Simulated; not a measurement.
# C2H4ClF2, a composed functional: a self-consistent calculation at fixed positions

Program: an electronic-structure code (development build), plane waves with its own PAW datasets. The cell is a crystal's, with a point defect. It was generated, and needn't be a real material.

## Input

Lengths are in Å, energies in eV and positions fractional. Keys for the starting density, mixing and convergence are left out.

```yaml
crystal:
  lattice:
    - [7.075551, -0.078889, 0.187954]
    - [-0.048349, 4.1659, -0.060993]
    - [-1.507438, -0.051849, 4.929883]
  atoms:
    - { symbol: C, position: [0.198592, 0.862004, 0.348192] }
    - { symbol: C, position: [0.816155, 0.357249, 0.649592] }
    - { symbol: H, position: [0.146253, 0.61693, 0.281168] }
    - { symbol: H, position: [0.839796, 0.111775, 0.704895] }
    - { symbol: H, position: [0.264465, 0.892984, 0.57093] }
    - { symbol: H, position: [0.732444, 0.389529, 0.427146] }
    - { symbol: Cl, position: [0.63927, 0.483432, 0.836634] }
    - { symbol: F, position: [0.013162, 0.027155, 0.263186] }
    - { symbol: F, position: [0.98211, 0.544503, 0.734509] }
kpoints:
  mp_grid: { grid: [3, 4, 4], shift: [0.0, 0.0, 0.0] }
magnetization:
  spin_polarized: false
scf:
  occupations: { method: fermi_dirac }
  lower_state_search: "off"
hamiltonian:
  pseudopotentials: { kind: paw }
  xc: { exchange: slater, correlation: pbe }
total_charge: -1
basis:
  ecutwfc: 420
```

## Result

- Free energy: -3125.7862 eV per cell, -347.3096 eV per atom (its zero depends on the PAW datasets)
- Energy extrapolated to zero smearing: -3125.7817 eV per cell
- Valence electrons: 34
- k-points at the start of the run: 26
- Spin: not polarised

Electrons near each atom are the smooth valence density's integral over a sphere (radii in Å: C 1.06, H 0.66, Cl 1.28, F 0.96). The spheres may overlap, only waves up to 11 Å⁻¹ are summed, and the values aren't ionic charges.

| Atom | Electrons |
|---|---|
| C 1 | 4.27 |
| C 2 | 4.68 |
| H 3 | 0.86 |
| H 4 | 0.88 |
| H 5 | 0.82 |
| H 6 | 0.78 |
| Cl 7 | 6.28 |
| F 8 | 6.74 |
| F 9 | 6.80 |

Long-wave Fourier components of the smooth valence density, as its integral over the cell times exp(-iG·r), in electrons:

| h k l | d, Å | Re | Im |
|---|---|---|---|
| 1 0 0 | 6.819 | 12.7 | 4.43 |
| 0 0 1 | 4.967 | -3.96 | 4.16 |
| 1 0 -1 | 4.650 | 5.86 | 4.94 |
| 0 1 0 | 4.164 | -4.25 | 0.26 |
| 1 -1 0 | 3.602 | -2.97 | -8.54 |
| 1 0 1 | 3.584 | -12.2 | -0.56 |
| 1 1 0 | 3.508 | 8.17 | -6.80 |
| 2 0 0 | 3.409 | 4.75 | -3.30 |
| 2 0 -1 | 3.245 | 4.52 | -1.78 |
| 0 1 -1 | 3.236 | -3.39 | 15.0 |
| 0 1 1 | 3.148 | -0.51 | -15.1 |
| 1 1 -1 | 3.111 | -2.59 | 9.89 |
| 1 -1 -1 | 3.093 | 0.61 | 9.64 |
| 1 -1 1 | 2.766 | 6.57 | -7.68 |

This state isn't known to be the ground state.
